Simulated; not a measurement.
# Na2H6O6Sn, PBE: a self-consistent calculation at fixed positions

Program: an electronic-structure code (development build), plane waves with its own PAW datasets. The cell is a crystal's, with a point defect. It was generated, and needn't be a real material.

## Input

Lengths are in Å, energies in eV and positions fractional. Keys for the starting density, mixing and convergence are left out.

```yaml
crystal:
  lattice:
    - [2.940532, 1.884413, 5.107429]
    - [-2.863468, 1.896168, 5.054686]
    - [0.048712, -3.295782, 4.904997]
  atoms:
    - { symbol: Na, position: [0.332788, 0.331721, 0.325086] }
    - { symbol: Na, position: [0.652262, 0.673059, 0.679893] }
    - { symbol: H, position: [0.397351, 0.161001, 0.876495] }
    - { symbol: O, position: [0.864193, 0.392064, 0.187983] }
    - { symbol: H, position: [0.167223, 0.861963, 0.440482] }
    - { symbol: H, position: [0.599245, 0.816047, 0.153691] }
    - { symbol: H, position: [0.14539, 0.591329, 0.817581] }
    - { symbol: H, position: [0.801756, 0.145976, 0.614548] }
    - { symbol: Sn, position: [0.021926, 0.969678, 0.992904] }
    - { symbol: O, position: [0.341248, 0.114137, 0.808073] }
    - { symbol: H, position: [0.828484, 0.351106, 0.066873] }
    - { symbol: O, position: [0.057257, 0.785002, 0.385058] }
    - { symbol: O, position: [0.629095, 0.895914, 0.227054] }
    - { symbol: O, position: [0.216049, 0.611225, 0.939836] }
    - { symbol: O, position: [0.880957, 0.223447, 0.654577] }
kpoints:
  mp_grid: { grid: [4, 4, 4], shift: [0.0, 0.5, 0.0] }
magnetization:
  spin_polarized: false
scf:
  occupations: { method: fermi_dirac }
  lower_state_search: "off"
hamiltonian:
  pseudopotentials: { kind: paw }
  xc: pbe
basis:
  ecutwfc: 420
```

## Result

- Free energy: -12495.9744 eV per cell, -833.0650 eV per atom (its zero depends on the PAW datasets)
- Energy extrapolated to zero smearing: -12495.9735 eV per cell
- Valence electrons: 74
- k-points at the start of the run: 32
- Spin: not polarised

Electrons near each atom are the smooth valence density's integral over a sphere (radii in Å: Na 1.40, H 0.66, O 0.95, Sn 1.40). The spheres may overlap, only waves up to 11 Å⁻¹ are summed, and the values aren't ionic charges.

| Atom | Electrons |
|---|---|
| Na 1 | 8.35 |
| Na 2 | 8.37 |
| H 3 | 1.37 |
| O 4 | 5.66 |
| H 5 | 0.58 |
| H 6 | 1.16 |
| H 7 | 0.76 |
| H 8 | 0.94 |
| Sn 9 | 12.56 |
| O 10 | 5.93 |
| H 11 | 1.00 |
| O 12 | 5.63 |
| O 13 | 5.85 |
| O 14 | 5.80 |
| O 15 | 5.78 |

Long-wave Fourier components of the smooth valence density, as its integral over the cell times exp(-iG·r), in electrons:

| h k l | d, Å | Re | Im |
|---|---|---|---|
| 1 1 1 | 5.013 | 19.0 | 4.64 |
| 1 0 0 | 4.859 | 9.69 | -1.72 |
| 0 1 0 | 4.832 | 5.79 | 1.63 |
| 0 0 1 | 4.799 | 7.27 | -1.56 |
| 1 1 0 | 4.403 | 2.16 | 0.20 |
| 1 0 1 | 4.173 | 6.62 | -7.47 |
| 0 1 1 | 4.104 | 6.20 | 3.90 |
| 2 1 1 | 3.088 | -6.42 | -5.68 |
| 1 2 1 | 3.046 | 2.70 | 3.65 |
| 0 1 -1 | 2.973 | 7.61 | -0.49 |
| 1 0 -1 | 2.960 | 7.79 | -3.16 |
| 1 1 2 | 2.951 | -0.61 | 7.14 |
| 1 -1 0 | 2.902 | 8.64 | -0.33 |
| 2 2 1 | 2.679 | 0.19 | 8.00 |

This state isn't known to be the ground state.
